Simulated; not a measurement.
# Ba3P3Na3, PBE with spin-orbit coupling: a self-consistent calculation at fixed positions

Program: an electronic-structure code (development build), plane waves with its own PAW datasets. The cell matches entry 8104015 of the Crystallography Open Database, at 1.022 times its volume per atom.

## Input

Lengths are in Å, energies in eV and positions fractional. Keys for the starting density, mixing and convergence are left out.

```yaml
crystal:
  lattice:
    - [3.998191, 6.925068, 0.0]
    - [-3.998191, 6.925068, 0.0]
    - [0.0, 0.0, 4.709204]
  atoms:
    - { symbol: Ba, position: [0.58525, 0.41475, 0.5] }
    - { symbol: Ba, position: [0.41475, 0.0, 0.5] }
    - { symbol: Ba, position: [0.0, 0.58525, 0.5] }
    - { symbol: P, position: [0.33333, 0.33334, 0.0] }
    - { symbol: P, position: [0.66667, 0.66666, 0.0] }
    - { symbol: Na, position: [0.238, 0.762, 0.0] }
    - { symbol: Na, position: [0.762, 0.0, 0.0] }
    - { symbol: Na, position: [0.0, 0.238, 0.0] }
    - { symbol: P, position: [0.0, 0.0, 0.5] }
kpoints:
  mp_grid: { grid: [3, 3, 4], shift: [0.0, 0.0, 0.0] }
magnetization:
  noncollinear: true
  spin_orbit: true
scf:
  occupations: { method: fermi_dirac }
hamiltonian:
  pseudopotentials: { kind: paw_fr }
  xc: pbe
basis:
  ecutwfc: 420
```

## Result

- Free energy: -24596.5541 eV per cell, -2732.9505 eV per atom (its zero depends on the PAW datasets)
- Energy extrapolated to zero smearing: -24596.5534 eV per cell
- Valence electrons: 72
- k-points at the start of the run: 9
- Spin: spinor wavefunctions, with every site's spin moment under 0.01 μB

Electrons near each atom are the smooth valence density's integral over a sphere (radii in Å: Ba 1.40, P 1.39, Na 1.40). The spheres may overlap, only waves up to 11 Å⁻¹ are summed, and the values aren't ionic charges.

| Atom | Electrons |
|---|---|
| Ba 1 | 7.37 |
| Ba 2 | 7.37 |
| Ba 3 | 7.37 |
| P 4 | 4.34 |
| P 5 | 4.34 |
| Na 6 | 8.31 |
| Na 7 | 8.31 |
| Na 8 | 8.31 |
| P 9 | 4.32 |

Long-wave Fourier components of the smooth valence density, as its integral over the cell times exp(-iG·r), in electrons:

| h k l | d, Å | Re | Im |
|---|---|---|---|
| 0 1 0 | 6.925 | 3.85 | 0.00 |
| 1 0 0 | 6.925 | 3.85 | 0.00 |
| 1 1 0 | 6.925 | 3.85 | 0.00 |
| 0 0 1 | 4.709 | 8.39 | 0.00 |
| 1 2 0 | 3.998 | -3.40 | 3.68 |
| 1 -1 0 | 3.998 | -3.40 | 3.68 |
| 2 1 0 | 3.998 | -3.40 | -3.68 |
| 0 1 1 | 3.894 | 6.14 | 0.00 |
| 0 1 -1 | 3.894 | 6.14 | 0.00 |
| 1 0 1 | 3.894 | 6.14 | 0.00 |
| 1 0 -1 | 3.894 | 6.14 | 0.00 |
| 1 1 1 | 3.894 | 6.14 | 0.00 |
| 1 1 -1 | 3.894 | 6.14 | 0.00 |
| 0 2 0 | 3.462 | 1.63 | 0.00 |

This state isn't known to be the ground state.
